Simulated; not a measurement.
# O3CrCe, PBE: a self-consistent calculation at fixed positions

Program: an electronic-structure code (development build), plane waves with its own PAW datasets. The cell matches entry 4124862 of the Crystallography Open Database, at 1.040 times its volume per atom.

## Input

Lengths are in Å, energies in eV and positions fractional. Keys for the starting density, mixing and convergence are left out.

```yaml
crystal:
  lattice:
    - [3.941579, 0.0, 0.0]
    - [0.0, 3.941579, 0.0]
    - [0.0, 0.0, 3.941579]
  atoms:
    - { symbol: O, position: [0.5, 0.5, 0.0] }
    - { symbol: O, position: [0.0, 0.5, 0.5] }
    - { symbol: O, position: [0.5, 0.0, 0.5] }
    - { symbol: Cr, position: [0.5, 0.5, 0.5] }
    - { symbol: Ce, position: [0.0, 0.0, 0.0] }
kpoints:
  mp_grid: { grid: [5, 5, 5], shift: [0.0, 0.0, 0.0] }
magnetization:
  spin_polarized: false
scf:
  occupations: { method: fermi_dirac }
  lower_state_search: "off"
hamiltonian:
  pseudopotentials: { kind: paw }
  xc: pbe
basis:
  ecutwfc: 420
```

## Result

- Free energy: -11660.2724 eV per cell, -2332.0545 eV per atom (its zero depends on the PAW datasets)
- Energy extrapolated to zero smearing: -11660.0801 eV per cell
- Valence electrons: 44
- k-points at the start of the run: 10
- Spin: not polarised

Electrons near each atom are the smooth valence density's integral over a sphere (radii in Å: O 0.95, Cr 1.40, Ce 1.40). The spheres may overlap, only waves up to 11 Å⁻¹ are summed, and the values aren't ionic charges.

| Atom | Electrons |
|---|---|
| O 1 | 5.68 |
| O 2 | 5.68 |
| O 3 | 5.68 |
| Cr 4 | 14.30 |
| Ce 5 | 9.18 |

Long-wave Fourier components of the smooth valence density, as the integral over the cell of the density times exp(-iG·r), in electrons:

| h k l | d, Å | Re | Im |
|---|---|---|---|
| 0 0 1 | 3.942 | -9.31 | 0.00 |
| 0 1 0 | 3.942 | -9.31 | 0.00 |
| 1 0 0 | 3.942 | -9.31 | 0.00 |
| 0 1 1 | 2.787 | 8.61 | 0.00 |
| 0 1 -1 | 2.787 | 8.61 | 0.00 |
| 1 0 1 | 2.787 | 8.61 | 0.00 |
| 1 0 -1 | 2.787 | 8.61 | 0.00 |
| 1 1 0 | 2.787 | 8.61 | 0.00 |
| 1 -1 0 | 2.787 | 8.61 | 0.00 |
| 1 1 1 | 2.276 | 5.65 | 0.00 |
| 1 1 -1 | 2.276 | 5.65 | 0.00 |
| 1 -1 1 | 2.276 | 5.65 | 0.00 |
| 1 -1 -1 | 2.276 | 5.65 | 0.00 |
| 0 0 2 | 1.971 | 16.7 | 0.00 |

This state isn't known to be the ground state. Spin polarisation was switched off, and a magnetic state may lie much lower.
